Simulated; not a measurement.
# HfAs, PBE: a self-consistent calculation at fixed positions

Program: an electronic-structure code (development build), plane waves with its own PAW datasets. The cell is a known structure type with other elements put in, then strained and with its atoms displaced. It was generated, and needn't be a real material.

## Input

Lengths are in Å, energies in eV and positions fractional. Keys for the starting density, mixing and convergence are left out.

```yaml
crystal:
  lattice:
    - [-0.000133, 2.895275, 2.910892]
    - [2.91076, 0.002252, 2.908508]
    - [2.914743, 2.896874, -0.001732]
  atoms:
    - { symbol: Hf, position: [0.549469, 0.480153, 0.470938] }
    - { symbol: As, position: [0.989362, 0.955284, 0.0251] }
kpoints:
  mp_grid: { grid: [5, 5, 5], shift: [0.0, 0.5, 0.0] }
magnetization:
  spin_polarized: false
scf:
  occupations: { method: fermi_dirac, width: 0.0162 }
  lower_state_search: "off"
hamiltonian:
  pseudopotentials: { kind: paw }
  xc: pbe
basis:
  ecutwfc: 420
```

## Result

- Free energy: -20578.6120 eV per cell, -10289.3060 eV per atom (its zero depends on the PAW datasets)
- Energy extrapolated to zero smearing: -20578.6113 eV per cell
- Valence electrons: 41
- k-points at the start of the run: 63
- Spin: not polarised

Electrons near each atom are the smooth valence density's integral over a sphere (radii in Å: Hf 1.40, As 1.40). The spheres may overlap, only waves up to 11 Å⁻¹ are summed, and the values aren't ionic charges.

| Atom | Electrons |
|---|---|
| Hf 1 | 23.69 |
| As 2 | 14.16 |

Long-wave Fourier components of the smooth valence density, as its integral over the cell times exp(-iG·r), in electrons:

| h k l | d, Å | Re | Im |
|---|---|---|---|
| 0 0 1 | 3.358 | -7.51 | -5.11 |
| 1 0 0 | 3.356 | -6.81 | 6.43 |
| 1 1 1 | 3.356 | -7.87 | 2.14 |
| 0 1 0 | 3.352 | -7.96 | 0.72 |
| 0 1 1 | 2.913 | 25.9 | 6.35 |
| 1 1 0 | 2.911 | 25.9 | 0.19 |
| 1 0 1 | 2.895 | 26.5 | -3.05 |
| 1 0 -1 | 2.060 | 18.2 | -4.30 |
| 1 2 1 | 2.057 | 19.0 | 4.85 |
| 1 1 2 | 2.055 | 19.7 | 2.47 |
| 2 1 1 | 2.053 | 19.0 | -2.00 |
| 0 1 -1 | 2.052 | 19.1 | 2.39 |
| 1 -1 0 | 2.052 | 18.5 | -6.83 |
| 0 1 2 | 1.757 | -2.93 | -5.07 |

This state isn't known to be the ground state.
